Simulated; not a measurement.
# BRh3Ho, a composed functional: a self-consistent calculation at fixed positions

Program: an electronic-structure code (development build), plane waves with its own PAW datasets. The cell is strained, with displaced atoms. It was generated, and needn't be a real material.

## Input

Lengths are in Å, energies in eV and positions fractional. Keys for the starting density, mixing and convergence are left out.

```yaml
crystal:
  lattice:
    - [4.299858, -0.02044, -0.036569]
    - [-0.02044, 4.024044, 0.053697]
    - [-0.036569, 0.053697, 4.129829]
  atoms:
    - { symbol: B, position: [0.492788, 0.523909, 0.51899] }
    - { symbol: Rh, position: [0.038868, 0.474376, 0.480058] }
    - { symbol: Rh, position: [0.438099, 0.967, 0.460736] }
    - { symbol: Rh, position: [0.527478, 0.53389, 0.991399] }
    - { symbol: Ho, position: [0.998326, 0.044957, 0.014657] }
kpoints:
  mp_grid: { grid: [4, 5, 4], shift: [0.5, 0.5, 0.0] }
magnetization:
  spin_polarized: false
scf:
  occupations: { method: fermi_dirac, width: 0.028 }
  lower_state_search: standard
hamiltonian:
  pseudopotentials: { kind: paw }
  xc: { exchange: r2scan, correlation: pbe }
basis:
  ecutwfc: 500
```

## Result

- Free energy: -30728.5971 eV per cell, -6145.7194 eV per atom (its zero depends on the PAW datasets)
- Energy extrapolated to zero smearing: -30728.5673 eV per cell
- Valence electrons: 75
- k-points at the start of the run: 40
- Spin: not polarised

Electrons near each atom are the smooth valence density's integral over a sphere (radii in Å: B 1.15, Rh 1.40, Ho 1.40). The spheres may overlap, only waves up to 11 Å⁻¹ are summed, and the values aren't ionic charges.

| Atom | Electrons |
|---|---|
| B 1 | 3.85 |
| Rh 2 | 16.64 |
| Rh 3 | 16.82 |
| Rh 4 | 16.61 |
| Ho 5 | 19.12 |

Long-wave Fourier components of the smooth valence density, as its integral over the cell times exp(-iG·r), in electrons:

| h k l | d, Å | Re | Im |
|---|---|---|---|
| 1 0 0 | 4.299 | 1.78 | -5.99 |
| 0 0 1 | 4.128 | 1.44 | -5.42 |
| 0 1 0 | 4.023 | 0.59 | -0.80 |
| 1 0 -1 | 3.004 | 4.94 | 9.53 |
| 1 0 1 | 2.953 | 2.09 | 7.61 |
| 1 -1 0 | 2.951 | 4.51 | 6.89 |
| 1 1 0 | 2.924 | 4.63 | -12.7 |
| 0 1 1 | 2.920 | 3.85 | -5.28 |
| 0 1 -1 | 2.844 | 4.10 | 0.97 |
| 1 -1 -1 | 2.437 | 34.6 | -1.22 |
| 1 1 1 | 2.394 | 31.9 | 0.18 |
| 1 1 -1 | 2.378 | 34.0 | -4.47 |
| 1 -1 1 | 2.366 | 34.2 | 4.03 |
| 2 0 0 | 2.150 | 29.6 | -0.56 |

This state isn't known to be the ground state.
